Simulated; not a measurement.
# Zr2Te2Ge2, PBE: a self-consistent calculation at fixed positions

Program: an electronic-structure code (development build), plane waves with its own PAW datasets. The cell is strained, with displaced atoms. It was generated, and needn't be a real material.

## Input

Lengths are in Å, energies in eV and positions fractional. Keys for the starting density, mixing and convergence are left out.

```yaml
crystal:
  lattice:
    - [3.745973, 0.000562, 0.002784]
    - [0.000562, 3.748639, 0.000944]
    - [0.006251, 0.00212, 8.412499]
  atoms:
    - { symbol: Zr, position: [0.018604, 0.477356, 0.273492] }
    - { symbol: Zr, position: [0.522205, 0.981991, 0.768089] }
    - { symbol: Te, position: [0.005585, 0.568403, 0.620637] }
    - { symbol: Te, position: [0.490458, 0.000113, 0.379587] }
    - { symbol: Ge, position: [0.908159, 0.976808, 0.000449] }
    - { symbol: Ge, position: [0.48846, 0.528976, 0.986544] }
kpoints:
  mp_grid: { grid: [5, 5, 2], shift: [0.0, 0.0, 0.5] }
magnetization:
  spin_polarized: false
scf:
  occupations: { method: gaussian, width: 0.2687 }
  lower_state_search: "off"
hamiltonian:
  pseudopotentials: { kind: paw }
  xc: pbe
basis:
  ecutwfc: 420
```

## Result

- Free energy: -30919.8345 eV per cell, -5153.3057 eV per atom (its zero depends on the PAW datasets)
- Energy extrapolated to zero smearing: -30919.8014 eV per cell
- Valence electrons: 84
- k-points at the start of the run: 25
- Spin: not polarised

Electrons near each atom are the smooth valence density's integral over a sphere (radii in Å: Zr 1.40, Te 1.40, Ge 1.40). The spheres may overlap, only waves up to 11 Å⁻¹ are summed, and the values aren't ionic charges.

| Atom | Electrons |
|---|---|
| Zr 1 | 10.21 |
| Zr 2 | 10.41 |
| Te 3 | 14.35 |
| Te 4 | 14.43 |
| Ge 5 | 13.34 |
| Ge 6 | 13.33 |

Long-wave Fourier components of the smooth valence density, as its integral over the cell times exp(-iG·r), in electrons:

| h k l | d, Å | Re | Im |
|---|---|---|---|
| 0 0 1 | 8.412 | 4.60 | 1.16 |
| 0 0 2 | 4.206 | 8.18 | 6.04 |
| 0 1 0 | 3.749 | 1.14 | 7.98 |
| 1 0 0 | 3.746 | -1.73 | 4.25 |
| 0 1 1 | 3.425 | -3.75 | -0.68 |
| 1 0 1 | 3.424 | -5.30 | 5.87 |
| 0 1 -1 | 3.423 | 6.14 | 1.63 |
| 1 0 -1 | 3.420 | -1.52 | 5.88 |
| 0 0 3 | 2.804 | 30.1 | 2.05 |
| 1 0 2 | 2.800 | -0.95 | -14.7 |
| 0 1 2 | 2.799 | 3.63 | 18.2 |
| 0 1 -2 | 2.798 | -3.38 | -11.6 |
| 1 0 -2 | 2.795 | -1.62 | 23.1 |
| 1 1 0 | 2.650 | -10.3 | 8.22 |

This state isn't known to be the ground state.
